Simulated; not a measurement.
# Fe2O4H2, a composed functional: a self-consistent calculation at fixed positions

Program: an electronic-structure code (development build), plane waves with its own PAW datasets. The cell matches entry 1011026 of the Crystallography Open Database, at 1.000 times its volume per atom.

## Input

Lengths are in Å, energies in eV and positions fractional. Keys for the starting density, mixing and convergence are left out.

```yaml
crystal:
  lattice:
    - [-3.86953839, 0.0, 0.0]
    - [0.0, -6.2542539, 1.5298175]
    - [0.0, 6.2542539, 1.5298175]
  atoms:
    - { symbol: Fe, position: [0.75, 0.322, 0.678] }
    - { symbol: Fe, position: [0.25, 0.678, 0.322] }
    - { symbol: O, position: [0.75, 0.718, 0.282] }
    - { symbol: O, position: [0.25, 0.282, 0.718] }
    - { symbol: O, position: [0.75, 0.925, 0.075] }
    - { symbol: O, position: [0.25, 0.075, 0.925] }
    - { symbol: H, position: [0.0, 0.0, 0.0] }
    - { symbol: H, position: [0.5, 0.0, 0.0] }
kpoints:
  mp_grid: { grid: [5, 6, 6], shift: [0.5, 0.0, 0.0] }
magnetization:
  spin_polarized: false
scf:
  occupations: { method: gaussian, width: 0.0192 }
  lower_state_search: "off"
hamiltonian:
  pseudopotentials: { kind: paw }
  xc: { exchange: r2scan, correlation: pbesol }
basis:
  ecutwfc: 500
```

## Result

- Free energy: -11288.7701 eV per cell, -1411.0963 eV per atom (its zero depends on the PAW datasets)
- Energy extrapolated to zero smearing: -11288.7694 eV per cell
- Valence electrons: 58
- k-points at the start of the run: 39
- Spin: not polarised

Electrons near each atom are the smooth valence density's integral over a sphere (radii in Å: Fe 1.40, O 0.95, H 0.66). The spheres may overlap, only waves up to 11 Å⁻¹ are summed, and the values aren't ionic charges.

| Atom | Electrons |
|---|---|
| Fe 1 | 16.11 |
| Fe 2 | 16.11 |
| O 3 | 5.71 |
| O 4 | 5.71 |
| O 5 | 5.71 |
| O 6 | 5.71 |
| H 7 | 0.60 |
| H 8 | 0.60 |

Long-wave Fourier components of the smooth valence density, as its integral over the cell times exp(-iG·r), in electrons:

| h k l | d, Å | Re | Im |
|---|---|---|---|
| 0 1 -1 | 6.254 | -20.0 | 0.00 |
| 1 1 -1 | 3.291 | -22.5 | 0.00 |
| 1 -1 1 | 3.291 | 22.5 | 0.00 |
| 0 2 -2 | 3.127 | -0.89 | 0.00 |
| 0 0 1 | 2.972 | -2.66 | 0.00 |
| 0 1 0 | 2.972 | -2.66 | 0.00 |
| 0 1 -2 | 2.467 | 25.8 | 0.00 |
| 0 2 -1 | 2.467 | 25.8 | 0.00 |
| 1 2 -2 | 2.432 | 6.57 | 0.00 |
| 1 -2 2 | 2.432 | -6.57 | 0.00 |
| 1 0 1 | 2.357 | -6.89 | 0.00 |
| 1 0 -1 | 2.357 | 6.89 | 0.00 |
| 1 1 0 | 2.357 | 6.89 | 0.00 |
| 1 -1 0 | 2.357 | -6.89 | 0.00 |

This state isn't known to be the ground state.
